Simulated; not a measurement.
# Sr4Ni2Fe2O12, PBE +U: a self-consistent calculation at fixed positions

Program: an electronic-structure code (development build), plane waves with its own PAW datasets. The cell is a known structure type with other elements put in, at an estimated volume. It was generated, and needn't be a real material.

## Input

Lengths are in Å, energies in eV and positions fractional. Keys for the starting density, mixing and convergence are left out.

```yaml
crystal:
  lattice:
    - [0.0, 5.45458128, 0.0]
    - [5.45458128, 0.0, 0.0]
    - [5.45458227, 5.45458227, -7.73981139]
  atoms:
    - { symbol: Sr, position: [0.75, 0.25, 0.25] }
    - { symbol: Sr, position: [0.75, 0.25, 0.75] }
    - { symbol: Sr, position: [0.25, 0.75, 0.25] }
    - { symbol: Sr, position: [0.25, 0.75, 0.75] }
    - { symbol: Ni, position: [0.5, 0.5, 0.0], spin: 2.0 }
    - { symbol: Ni, position: [0.5, 0.5, 0.5], spin: 2.0 }
    - { symbol: Fe, position: [0.0, 0.0, 0.0], spin: 4.0 }
    - { symbol: Fe, position: [0.0, 0.0, 0.5], spin: 4.0 }
    - { symbol: O, position: [0.235, 0.235, 0.265] }
    - { symbol: O, position: [0.235, 0.235, 0.765] }
    - { symbol: O, position: [0.765, 0.765, 0.235] }
    - { symbol: O, position: [0.765, 0.765, 0.735] }
    - { symbol: O, position: [0.248, 0.248, 0.0] }
    - { symbol: O, position: [0.248, 0.248, 0.5] }
    - { symbol: O, position: [0.248, 0.752, 0.0] }
    - { symbol: O, position: [0.248, 0.752, 0.5] }
    - { symbol: O, position: [0.752, 0.752, 0.0] }
    - { symbol: O, position: [0.752, 0.752, 0.5] }
    - { symbol: O, position: [0.752, 0.248, 0.0] }
    - { symbol: O, position: [0.752, 0.248, 0.5] }
kpoints:
  mp_grid: { grid: [4, 4, 3], shift: [0.0, 0.0, 0.0] }
magnetization:
  spin_polarized: true
scf:
  occupations: { method: fermi_dirac }
hamiltonian:
  pseudopotentials: { kind: paw }
  xc: pbe
  hubbard:
    projectors: all-electron-ortho-atomic
    sites:
      - { species: Fe, l: d, u_eff: 3.31 }
      - { species: Ni, l: d, u_eff: 4.52 }
basis:
  ecutwfc: 420
```

## Result

- Free energy: -41623.7672 eV per cell, -2081.1884 eV per atom (its zero depends on the PAW datasets)
- Energy extrapolated to zero smearing: -41623.6082 eV per cell
- Valence electrons: 180
- k-points at the start of the run: 17
- Spin: collinear
- Total spin moment of the cell: about 10.2 μB

Electrons near each atom are the smooth valence density's integral over a sphere (radii in Å: Sr 1.40, Ni 1.38, Fe 1.40, O 0.95). The spheres may overlap, only waves up to 11 Å⁻¹ are summed, and the values aren't ionic charges. The spin moments are the program's own, from other spheres that don't overlap.

| Atom | Electrons | Spin moment, μB |
|---|---|---|
| Sr 1 | 8.02 | 0.01 |
| Sr 2 | 8.02 | 0.01 |
| Sr 3 | 8.02 | 0.01 |
| Sr 4 | 8.02 | 0.01 |
| Ni 5 | 18.14 | 1.38 |
| Ni 6 | 18.14 | 1.38 |
| Fe 7 | 17.06 | 2.85 |
| Fe 8 | 17.06 | 2.85 |
| O 9 | 5.67 | 0.09 |
| O 10 | 5.67 | 0.09 |
| O 11 | 5.67 | 0.09 |
| O 12 | 5.67 | 0.09 |
| O 13 | 5.64 | 0.04 |
| O 14 | 5.64 | 0.04 |
| O 15 | 5.65 | 0.04 |
| O 16 | 5.65 | 0.04 |
| O 17 | 5.64 | 0.04 |
| O 18 | 5.64 | 0.04 |
| O 19 | 5.65 | 0.04 |
| O 20 | 5.65 | 0.04 |

Long-wave Fourier components of the smooth valence density, as its integral over the cell times exp(-iG·r), in electrons:

| h k l | d, Å | Re | Im |
|---|---|---|---|
| 0 1 2 | 4.459 | -1.88 | 0.00 |
| 1 0 0 | 4.459 | -1.88 | 0.00 |
| 1 0 2 | 4.459 | -1.88 | 0.00 |
| 0 1 0 | 4.459 | -1.88 | 0.00 |
| 0 0 2 | 3.870 | 51.3 | 0.00 |
| 1 1 2 | 3.857 | 50.9 | 0.00 |
| 1 -1 0 | 3.857 | 50.9 | 0.00 |
| 1 1 4 | 2.732 | 46.5 | 0.00 |
| 1 -1 -2 | 2.732 | 46.5 | 0.00 |
| 1 1 0 | 2.732 | 46.5 | 0.00 |
| 1 -1 2 | 2.732 | 46.5 | 0.00 |
| 0 2 2 | 2.727 | 46.2 | 0.00 |
| 2 0 2 | 2.727 | 46.2 | 0.00 |
| 0 1 4 | 2.332 | -8.21 | 0.00 |

This state isn't known to be the ground state.
